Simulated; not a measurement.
# Er3Ge2NiAl3, PBE: a self-consistent calculation at fixed positions

Program: an electronic-structure code (development build), plane waves with its own PAW datasets. The cell is strained, with displaced atoms. It was generated, and needn't be a real material.

## Input

Lengths are in Å, energies in eV and positions fractional. Keys for the starting density, mixing and convergence are left out.

```yaml
crystal:
  lattice:
    - [6.857785, 0.011934, -0.038711]
    - [-3.418558, 5.872573, -0.067093]
    - [-0.023489, -0.060571, 4.1413]
  atoms:
    - { symbol: Er, position: [0.003351, 0.404262, 0.514813] }
    - { symbol: Er, position: [0.398803, 0.996185, 0.482826] }
    - { symbol: Er, position: [0.586852, 0.607469, 0.514414] }
    - { symbol: Ge, position: [0.652309, 0.329162, 0.987383] }
    - { symbol: Ge, position: [0.340482, 0.662265, 0.992646] }
    - { symbol: Ni, position: [0.977305, 0.990569, 0.515861] }
    - { symbol: Al, position: [0.772294, 0.984299, 0.984526] }
    - { symbol: Al, position: [0.240103, 0.232753, 0.99432] }
    - { symbol: Al, position: [0.023873, 0.770085, 0.028279] }
kpoints:
  mp_grid: { grid: [3, 3, 4], shift: [0.5, 0.5, 0.0] }
magnetization:
  spin_polarized: true
scf:
  occupations: { method: fermi_dirac }
hamiltonian:
  pseudopotentials: { kind: paw }
  xc: pbe
basis:
  ecutwfc: 420
```

## Result

- Free energy: -52309.5971 eV per cell, -5812.1775 eV per atom (its zero depends on the PAW datasets)
- Energy extrapolated to zero smearing: -52309.3906 eV per cell
- Valence electrons: 121
- k-points at the start of the run: 19
- Spin: collinear
- Total spin moment of the cell: about 7.7 μB

Electrons near each atom are the smooth valence density's integral over a sphere (radii in Å: Er 1.40, Ge 1.40, Ni 1.38, Al 1.40). The spheres may overlap, only waves up to 11 Å⁻¹ are summed, and the values aren't ionic charges. The spin moments are the program's own, from other spheres that don't overlap.

| Atom | Electrons | Spin moment, μB |
|---|---|---|
| Er 1 | 20.02 | 2.59 |
| Er 2 | 20.03 | 2.59 |
| Er 3 | 20.10 | 2.61 |
| Ge 4 | 13.12 | 0.00 |
| Ge 5 | 13.26 | 0.00 |
| Ni 6 | 17.82 | -0.03 |
| Al 7 | 2.27 | -0.01 |
| Al 8 | 2.25 | -0.01 |
| Al 9 | 2.19 | -0.01 |

Long-wave Fourier components of the smooth valence density, as its integral over the cell times exp(-iG·r), in electrons:

| h k l | d, Å | Re | Im |
|---|---|---|---|
| 1 0 0 | 5.931 | -7.85 | -0.12 |
| 1 -1 0 | 5.915 | -4.31 | 3.94 |
| 0 1 0 | 5.877 | -5.11 | 2.45 |
| 0 0 1 | 4.140 | -40.4 | 4.23 |
| 1 0 -1 | 3.434 | -12.3 | -3.16 |
| 0 1 -1 | 3.432 | -14.7 | 0.80 |
| 2 -1 0 | 3.429 | 12.0 | 33.0 |
| 1 1 0 | 3.406 | 14.4 | -27.4 |
| 1 -1 1 | 3.400 | -14.6 | -0.84 |
| 1 -2 0 | 3.397 | 16.3 | -33.4 |
| 1 -1 -1 | 3.384 | -10.5 | -5.88 |
| 1 0 1 | 3.356 | -16.8 | 1.17 |
| 0 1 1 | 3.339 | -13.9 | -5.43 |
| 2 0 0 | 2.966 | 30.3 | 3.81 |

This state isn't known to be the ground state. An open f shell has many self-consistent states, and a run often ends in a higher one.
